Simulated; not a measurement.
# Ni6Mo2, r2SCAN: a self-consistent calculation at fixed positions

Program: an electronic-structure code (development build), plane waves with its own PAW datasets. The cell is a known structure type with other elements put in, at an estimated volume. It was generated, and needn't be a real material.

## Input

Lengths are in Å, energies in eV and positions fractional. Keys for the starting density, mixing and convergence are left out.

```yaml
crystal:
  lattice:
    - [2.579873, 4.468471, 0.0]
    - [-2.579873, 4.468471, 0.0]
    - [0.0, 0.0, 4.123472]
  atoms:
    - { symbol: Ni, position: [0.833, 0.833, 0.25] }
    - { symbol: Ni, position: [0.167, 0.666, 0.75] }
    - { symbol: Ni, position: [0.334, 0.833, 0.25] }
    - { symbol: Ni, position: [0.167, 0.167, 0.75] }
    - { symbol: Ni, position: [0.833, 0.334, 0.25] }
    - { symbol: Ni, position: [0.666, 0.167, 0.75] }
    - { symbol: Mo, position: [0.3333, 0.3334, 0.25] }
    - { symbol: Mo, position: [0.6666, 0.6667, 0.75] }
kpoints:
  mp_grid: { grid: [4, 4, 5], shift: [0.0, 0.0, 0.5] }
magnetization:
  spin_polarized: false
scf:
  occupations: { method: fermi_dirac }
  lower_state_search: "off"
hamiltonian:
  pseudopotentials: { kind: paw }
  xc: r2scan
basis:
  ecutwfc: 500
```

## Result

- Free energy: -45006.8114 eV per cell, -5625.8514 eV per atom (its zero depends on the PAW datasets)
- Energy extrapolated to zero smearing: -45006.6578 eV per cell
- Valence electrons: 136
- k-points at the start of the run: 21
- Spin: not polarised

Electrons near each atom are the smooth valence density's integral over a sphere (radii in Å: Ni 1.38, Mo 1.40). The spheres may overlap, only waves up to 11 Å⁻¹ are summed, and the values aren't ionic charges.

| Atom | Electrons |
|---|---|
| Ni 1 | 18.04 |
| Ni 2 | 18.04 |
| Ni 3 | 18.04 |
| Ni 4 | 18.04 |
| Ni 5 | 18.04 |
| Ni 6 | 18.04 |
| Mo 7 | 12.84 |
| Mo 8 | 12.84 |

Long-wave Fourier components of the smooth valence density, as the integral over the cell of the density times exp(-iG·r), in electrons:

| h k l | d, Å | Re | Im |
|---|---|---|---|
| 0 1 0 | 4.468 | 5.01 | 0.00 |
| 1 0 0 | 4.468 | 5.01 | 0.00 |
| 1 1 0 | 4.468 | 5.01 | 0.00 |
| 0 1 1 | 3.030 | 10.5 | 0.00 |
| 0 1 -1 | 3.030 | -10.5 | 0.00 |
| 1 0 1 | 3.030 | 10.5 | 0.00 |
| 1 0 -1 | 3.030 | -10.5 | 0.00 |
| 1 1 1 | 3.030 | -10.4 | 0.00 |
| 1 1 -1 | 3.030 | 10.4 | 0.00 |
| 1 -1 0 | 2.580 | -12.3 | 0.01 |
| 1 2 0 | 2.580 | -12.3 | 0.00 |
| 2 1 0 | 2.580 | -12.3 | 0.00 |
| 0 2 0 | 2.234 | -39.4 | 0.00 |
| 2 0 0 | 2.234 | -39.4 | 0.00 |

This state isn't known to be the ground state. Spin polarisation was switched off, and a magnetic state may lie much lower.
